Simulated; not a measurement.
# ClBi2YbO4, r2SCAN: a self-consistent calculation at fixed positions

Program: an electronic-structure code (development build), plane waves with its own PAW datasets. The cell is a crystal's, with a point defect. It was generated, and needn't be a real material.

## Input

Lengths are in Å, energies in eV and positions fractional. Keys for the starting density, mixing and convergence are left out.

```yaml
crystal:
  lattice:
    - [3.730891, -4.2e-05, -0.006028]
    - [-4.2e-05, 3.727064, -0.001881]
    - [-0.01395, -0.004354, 8.638194]
  atoms:
    - { symbol: Cl, position: [0.084709, 0.055186, 0.496834] }
    - { symbol: Bi, position: [0.504135, 0.477993, 0.713073] }
    - { symbol: Yb, position: [0.477769, 0.458362, 0.285013] }
    - { symbol: O, position: [0.473803, 0.955162, 0.859841] }
    - { symbol: O, position: [0.992741, 0.504024, 0.842914] }
    - { symbol: O, position: [0.493249, 0.024009, 0.135414] }
    - { symbol: O, position: [0.98005, 0.478388, 0.184625] }
    - { symbol: Bi, position: [0.011722, 0.017031, 0.010025] }
kpoints:
  mp_grid: { grid: [5, 5, 2], shift: [0.0, 0.5, 0.5] }
magnetization:
  spin_polarized: false
scf:
  occupations: { method: fermi_dirac, width: 0.0118 }
  lower_state_search: standard
hamiltonian:
  pseudopotentials: { kind: paw }
  xc: r2scan
total_charge: 1
basis:
  ecutwfc: 500
```

## Result

- Free energy: -42000.1231 eV per cell, -5250.0154 eV per atom (its zero depends on the PAW datasets)
- Energy extrapolated to zero smearing: -42000.1219 eV per cell
- Valence electrons: 84
- k-points at the start of the run: 25
- Spin: not polarised

Electrons near each atom are the smooth valence density's integral over a sphere (radii in Å: Cl 1.28, Bi 1.40, Yb 1.40, O 0.95). The spheres may overlap, only waves up to 11 Å⁻¹ are summed, and the values aren't ionic charges.

| Atom | Electrons |
|---|---|
| Cl 1 | 6.22 |
| Bi 2 | 12.72 |
| Yb 3 | 22.32 |
| O 4 | 5.72 |
| O 5 | 5.72 |
| O 6 | 5.78 |
| O 7 | 5.77 |
| Bi 8 | 12.75 |

Long-wave Fourier components of the smooth valence density, as its integral over the cell times exp(-iG·r), in electrons:

| h k l | d, Å | Re | Im |
|---|---|---|---|
| 0 0 1 | 8.638 | 12.1 | -10.2 |
| 0 0 2 | 4.319 | -18.9 | 3.24 |
| 1 0 0 | 3.731 | -14.2 | -5.48 |
| 0 1 0 | 3.727 | -13.6 | -8.53 |
| 1 0 -1 | 3.429 | 11.3 | -5.56 |
| 0 1 -1 | 3.423 | 17.8 | -5.85 |
| 1 0 1 | 3.421 | 7.55 | 9.02 |
| 0 1 1 | 3.421 | 6.52 | 9.79 |
| 0 0 3 | 2.879 | 2.66 | 7.32 |
| 1 0 -2 | 2.828 | 25.7 | 2.50 |
| 0 1 -2 | 2.823 | 35.0 | 7.88 |
| 0 1 2 | 2.820 | 32.7 | -1.97 |
| 1 0 2 | 2.819 | 29.2 | -3.73 |
| 1 -1 0 | 2.637 | 14.8 | -3.83 |

This state isn't known to be the ground state.
